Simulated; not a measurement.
# ClBi2O4YbSnRuSc2, PBE: a self-consistent calculation at fixed positions

Program: an electronic-structure code (development build), plane waves with its own PAW datasets. The cell is a stack of two films. It was generated, and needn't be a real material.

## Input

Lengths are in Å, energies in eV and positions fractional. Keys for the starting density, mixing and convergence are left out.

```yaml
crystal:
  lattice:
    - [8.083383, 0.042622, 0.025407]
    - [0.019103, 3.624946, -0.008659]
    - [0.024603, -0.018708, 7.754355]
  atoms:
    - { symbol: Cl, position: [0.014127, 0.623061, 0.442866] }
    - { symbol: Bi, position: [0.221943, 0.11364, 0.144065] }
    - { symbol: Bi, position: [0.80029, 0.085563, 0.139919] }
    - { symbol: O, position: [0.360933, 0.089399, 0.458349] }
    - { symbol: O, position: [0.33873, 0.683112, 0.152473] }
    - { symbol: O, position: [0.660559, 0.055129, 0.451655] }
    - { symbol: O, position: [0.673867, 0.609835, 0.159583] }
    - { symbol: Yb, position: [0.53219, 0.549097, 0.420908] }
    - { symbol: Sn, position: [0.511964, 0.141183, 0.709963] }
    - { symbol: Ru, position: [0.006795, 0.170684, 0.688623] }
    - { symbol: Sc, position: [0.222767, 0.651192, 0.849397] }
    - { symbol: Sc, position: [0.769707, 0.704634, 0.864961] }
kpoints:
  mp_grid: { grid: [3, 5, 3], shift: [0.0, 0.0, 0.5] }
magnetization:
  spin_polarized: false
scf:
  occupations: { method: fermi_dirac, width: 0.0997 }
  lower_state_search: "off"
hamiltonian:
  pseudopotentials: { kind: paw }
  xc: pbe
basis:
  ecutwfc: 420
```

## Result

- Free energy: -58107.9492 eV per cell, -4842.3291 eV per atom (its zero depends on the PAW datasets)
- Energy extrapolated to zero smearing: -58107.7584 eV per cell
- Valence electrons: 137
- k-points at the start of the run: 23
- Spin: not polarised

Electrons near each atom are the smooth valence density's integral over a sphere (radii in Å: Cl 1.28, Bi 1.40, O 0.95, Yb 1.40, Sn 1.40, Ru 1.40, Sc 1.40). The spheres may overlap, only waves up to 11 Å⁻¹ are summed, and the values aren't ionic charges.

| Atom | Electrons |
|---|---|
| Cl 1 | 6.18 |
| Bi 2 | 13.27 |
| Bi 3 | 13.07 |
| O 4 | 5.57 |
| O 5 | 5.81 |
| O 6 | 5.68 |
| O 7 | 5.74 |
| Yb 8 | 22.44 |
| Sn 9 | 12.34 |
| Ru 10 | 14.80 |
| Sc 11 | 9.54 |
| Sc 12 | 9.65 |

Long-wave Fourier components of the smooth valence density, as its integral over the cell times exp(-iG·r), in electrons:

| h k l | d, Å | Re | Im |
|---|---|---|---|
| 1 0 0 | 8.083 | -16.5 | 4.58 |
| 0 0 1 | 7.754 | -9.95 | -4.99 |
| 1 0 1 | 5.614 | 21.2 | 10.3 |
| 1 0 -1 | 5.578 | 17.0 | -16.1 |
| 2 0 0 | 4.042 | 3.05 | -8.23 |
| 0 0 2 | 3.877 | -5.98 | -2.03 |
| 0 1 0 | 3.625 | 2.98 | -3.56 |
| 2 0 1 | 3.593 | -42.4 | 25.5 |
| 2 0 -1 | 3.575 | -44.5 | -7.73 |
| 1 0 2 | 3.504 | -14.6 | -12.8 |
| 1 0 -2 | 3.487 | -7.01 | 18.8 |
| 1 1 0 | 3.321 | 10.5 | -7.81 |
| 1 -1 0 | 3.294 | 15.9 | 5.68 |
| 0 1 -1 | 3.290 | 1.54 | 1.35 |

This state isn't known to be the ground state.
